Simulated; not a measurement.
# Th4Ag2, PBE: a self-consistent calculation at fixed positions

Program: an electronic-structure code (development build), plane waves with its own PAW datasets. The cell is strained, with displaced atoms. It was generated, and needn't be a real material.

## Input

Lengths are in Å, energies in eV and positions fractional. Keys for the starting density, mixing and convergence are left out.

```yaml
crystal:
  lattice:
    - [0.040481, -0.144711, 5.899355]
    - [3.860726, -3.849611, 3.069954]
    - [3.773624, 3.802991, -3.017372]
  atoms:
    - { symbol: Th, position: [0.673863, 0.492545, 0.82809] }
    - { symbol: Th, position: [0.139548, 0.201045, 0.493127] }
    - { symbol: Th, position: [0.325446, 0.518542, 0.179741] }
    - { symbol: Th, position: [0.855566, 0.813265, 0.497563] }
    - { symbol: Ag, position: [0.251607, 0.998132, 0.001769] }
    - { symbol: Ag, position: [0.75355, 0.993316, 0.012655] }
kpoints:
  mp_grid: { grid: [4, 4, 4], shift: [0.0, 0.0, 0.5] }
magnetization:
  spin_polarized: false
scf:
  occupations: { method: fermi_dirac }
  lower_state_search: "off"
hamiltonian:
  pseudopotentials: { kind: paw }
  xc: pbe
basis:
  ecutwfc: 420
```

## Result

- Free energy: -68116.1699 eV per cell, -11352.6950 eV per atom (its zero depends on the PAW datasets)
- Energy extrapolated to zero smearing: -68116.0394 eV per cell
- Valence electrons: 86
- k-points at the start of the run: 32
- Spin: not polarised

Electrons near each atom are the smooth valence density's integral over a sphere (radii in Å: Th 1.40, Ag 1.40). The spheres may overlap, only waves up to 11 Å⁻¹ are summed, and the values aren't ionic charges.

| Atom | Electrons |
|---|---|
| Th 1 | 8.56 |
| Th 2 | 8.56 |
| Th 3 | 8.57 |
| Th 4 | 8.56 |
| Ag 5 | 18.22 |
| Ag 6 | 18.23 |

Long-wave Fourier components of the smooth valence density, as the integral over the cell of the density times exp(-iG·r), in electrons:

| h k l | d, Å | Re | Im |
|---|---|---|---|
| 0 1 0 | 5.382 | 22.3 | 1.22 |
| 0 0 1 | 5.319 | 24.0 | -2.16 |
| 1 1 -1 | 4.750 | -1.32 | -0.48 |
| 1 1 0 | 4.695 | -0.07 | -0.03 |
| 1 0 -1 | 4.635 | -1.31 | 0.33 |
| 1 0 0 | 4.527 | 2.61 | 0.12 |
| 0 1 1 | 3.817 | 20.9 | -0.22 |
| 0 1 -1 | 3.750 | 19.4 | 2.42 |
| 1 2 0 | 3.002 | -12.4 | 0.82 |
| 1 2 -1 | 2.999 | 9.15 | -1.02 |
| 1 1 -2 | 2.962 | -13.1 | 0.03 |
| 1 0 -2 | 2.949 | 9.93 | 0.06 |
| 2 1 -1 | 2.947 | -10.6 | -1.34 |
| 1 1 1 | 2.922 | 11.2 | -0.43 |

This state isn't known to be the ground state.
